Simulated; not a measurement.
# Pr3Ga3Mg3, r2SCAN +U: a self-consistent calculation at fixed positions

Program: an electronic-structure code (development build), plane waves with its own PAW datasets. The cell is strained, with displaced atoms. It was generated, and needn't be a real material.

## Input

Lengths are in Å, energies in eV and positions fractional. Keys for the starting density, mixing and convergence are left out.

```yaml
crystal:
  lattice:
    - [3.68346, 6.346646, -0.006502]
    - [-3.676821, 6.342813, -0.000837]
    - [-0.003432, -0.002567, 4.463952]
  atoms:
    - { symbol: Pr, position: [0.420133, 0.592699, 0.014245], spin: 2.0 }
    - { symbol: Pr, position: [0.561665, 0.977543, 0.012407], spin: -2.0 }
    - { symbol: Pr, position: [0.00419, 0.420678, 0.978288], spin: 2.0 }
    - { symbol: Ga, position: [0.967878, 0.999462, 0.969333] }
    - { symbol: Ga, position: [0.332841, 0.332107, 0.502702] }
    - { symbol: Ga, position: [0.698677, 0.663409, 0.475437] }
    - { symbol: Mg, position: [0.716657, 0.280487, 0.476153] }
    - { symbol: Mg, position: [0.22386, 0.012766, 0.465136] }
    - { symbol: Mg, position: [0.97469, 0.772388, 0.442468] }
kpoints:
  mp_grid: { grid: [3, 3, 4], shift: [0.0, 0.0, 0.5] }
magnetization:
  spin_polarized: true
scf:
  occupations: { method: fermi_dirac, width: 0.0411 }
hamiltonian:
  pseudopotentials: { kind: paw }
  xc: r2scan
  hubbard:
    projectors: all-electron-ortho-atomic
    sites: [{ species: Pr, l: f, u: 5.36, j: 0.87 }]
basis:
  ecutwfc: 500
```

## Result

- Free energy: -38000.1209 eV per cell, -4222.2357 eV per atom (its zero depends on the PAW datasets)
- Energy extrapolated to zero smearing: -38000.1179 eV per cell
- Valence electrons: 108
- k-points at the start of the run: 18
- Spin: collinear
- Total spin moment of the cell: about 2.0 μB

Electrons near each atom are the smooth valence density's integral over a sphere (radii in Å: Pr 1.40, Ga 1.40, Mg 1.40). The spheres may overlap, only waves up to 11 Å⁻¹ are summed, and the values aren't ionic charges. The spin moments are the program's own, from other spheres that don't overlap.

| Atom | Electrons | Spin moment, μB |
|---|---|---|
| Pr 1 | 10.39 | 2.07 |
| Pr 2 | 10.44 | -2.06 |
| Pr 3 | 10.41 | 2.04 |
| Ga 4 | 12.07 | -0.01 |
| Ga 5 | 12.15 | -0.02 |
| Ga 6 | 12.29 | -0.01 |
| Mg 7 | 9.03 | 0.00 |
| Mg 8 | 8.97 | -0.01 |
| Mg 9 | 9.09 | 0.00 |

Long-wave Fourier components of the smooth valence density, as its integral over the cell times exp(-iG·r), in electrons:

| h k l | d, Å | Re | Im |
|---|---|---|---|
| 1 0 0 | 6.370 | 2.04 | 3.37 |
| 0 1 0 | 6.364 | 0.80 | 1.44 |
| 1 1 0 | 6.345 | -1.59 | 0.75 |
| 0 0 1 | 4.464 | -9.65 | -5.69 |
| 1 -1 0 | 3.680 | 18.2 | -4.77 |
| 2 1 0 | 3.669 | 11.2 | 3.37 |
| 1 2 0 | 3.666 | 12.5 | -2.74 |
| 1 0 -1 | 3.659 | 4.36 | -2.41 |
| 0 1 1 | 3.656 | 11.8 | 2.67 |
| 0 1 -1 | 3.653 | 4.14 | 2.76 |
| 1 1 -1 | 3.653 | 7.26 | -1.56 |
| 1 0 1 | 3.652 | 6.52 | 0.84 |
| 1 1 1 | 3.649 | 6.98 | -0.31 |
| 2 0 0 | 3.185 | 3.18 | 3.68 |

A later search on this cell and these settings reached a lower state, so the state above isn't the ground state. An open f shell has many self-consistent states, and a run often ends in a higher one.
